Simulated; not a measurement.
# O6PtNa2H6, a composed functional: a self-consistent calculation at fixed positions

Program: an electronic-structure code (development build), plane waves with its own PAW datasets. The cell matches entry 1524013 of the Crystallography Open Database, at 1.039 times its volume per atom.

## Input

Lengths are in Å, energies in eV and positions fractional. Keys for the starting density, mixing and convergence are left out.

```yaml
crystal:
  lattice:
    - [2.952652, 5.114139, 0.0]
    - [-2.952652, 5.114139, 0.0]
    - [0.0, 0.0, 4.815593]
  atoms:
    - { symbol: O, position: [0.296, 0.727, 0.256] }
    - { symbol: O, position: [0.977, 0.296, 0.256] }
    - { symbol: O, position: [0.727, 0.977, 0.256] }
    - { symbol: O, position: [0.704, 0.273, 0.744] }
    - { symbol: O, position: [0.023, 0.704, 0.744] }
    - { symbol: O, position: [0.273, 0.023, 0.744] }
    - { symbol: Pt, position: [0.0, 0.0, 0.0] }
    - { symbol: Na, position: [0.3333, 0.3334, 0.0] }
    - { symbol: Na, position: [0.6667, 0.6666, 0.0] }
    - { symbol: H, position: [0.346, 0.803, 0.404] }
    - { symbol: H, position: [0.851, 0.346, 0.404] }
    - { symbol: H, position: [0.803, 0.851, 0.404] }
    - { symbol: H, position: [0.654, 0.197, 0.596] }
    - { symbol: H, position: [0.149, 0.654, 0.596] }
    - { symbol: H, position: [0.197, 0.149, 0.596] }
kpoints:
  mp_grid: { grid: [4, 4, 4], shift: [0.0, 0.0, 0.5] }
magnetization:
  spin_polarized: false
scf:
  occupations: { method: methfessel_paxton, width: 0.0924 }
  lower_state_search: "off"
hamiltonian:
  pseudopotentials: { kind: paw }
  xc: { exchange: { pbe: 0.67, b88: 0.33 }, correlation: pbe }
basis:
  ecutwfc: 420
```

## Result

- Free energy: -19013.8393 eV per cell, -1267.5893 eV per atom (its zero depends on the PAW datasets)
- Energy extrapolated to zero smearing: -19013.8393 eV per cell
- Valence electrons: 78
- k-points at the start of the run: 32
- Spin: not polarised

Electrons near each atom are the smooth valence density's integral over a sphere (radii in Å: O 0.95, Pt 1.40, Na 1.40, H 0.66). The spheres may overlap, only waves up to 11 Å⁻¹ are summed, and the values aren't ionic charges.

| Atom | Electrons |
|---|---|
| O 1 | 5.82 |
| O 2 | 5.82 |
| O 3 | 5.82 |
| O 4 | 5.82 |
| O 5 | 5.82 |
| O 6 | 5.82 |
| Pt 7 | 17.06 |
| Na 8 | 8.35 |
| Na 9 | 8.35 |
| H 10 | 1.07 |
| H 11 | 1.07 |
| H 12 | 1.07 |
| H 13 | 1.07 |
| H 14 | 1.07 |
| H 15 | 1.07 |

Long-wave Fourier components of the smooth valence density, as its integral over the cell times exp(-iG·r), in electrons:

| h k l | d, Å | Re | Im |
|---|---|---|---|
| 0 1 0 | 5.114 | 13.6 | 0.00 |
| 1 0 0 | 5.114 | 13.6 | 0.00 |
| 1 1 0 | 5.114 | 13.6 | 0.00 |
| 0 0 1 | 4.816 | 25.1 | 0.00 |
| 0 1 1 | 3.506 | 6.68 | 0.00 |
| 0 1 -1 | 3.506 | 1.98 | 0.00 |
| 1 0 1 | 3.506 | 6.68 | 0.00 |
| 1 0 -1 | 3.506 | 1.98 | 0.00 |
| 1 1 1 | 3.506 | 1.98 | 0.00 |
| 1 1 -1 | 3.506 | 6.68 | 0.00 |
| 1 -1 0 | 2.953 | 10.8 | 0.00 |
| 1 2 0 | 2.953 | 10.8 | 0.00 |
| 2 1 0 | 2.953 | 10.8 | 0.00 |
| 0 2 0 | 2.557 | -5.04 | 0.00 |

This state isn't known to be the ground state.
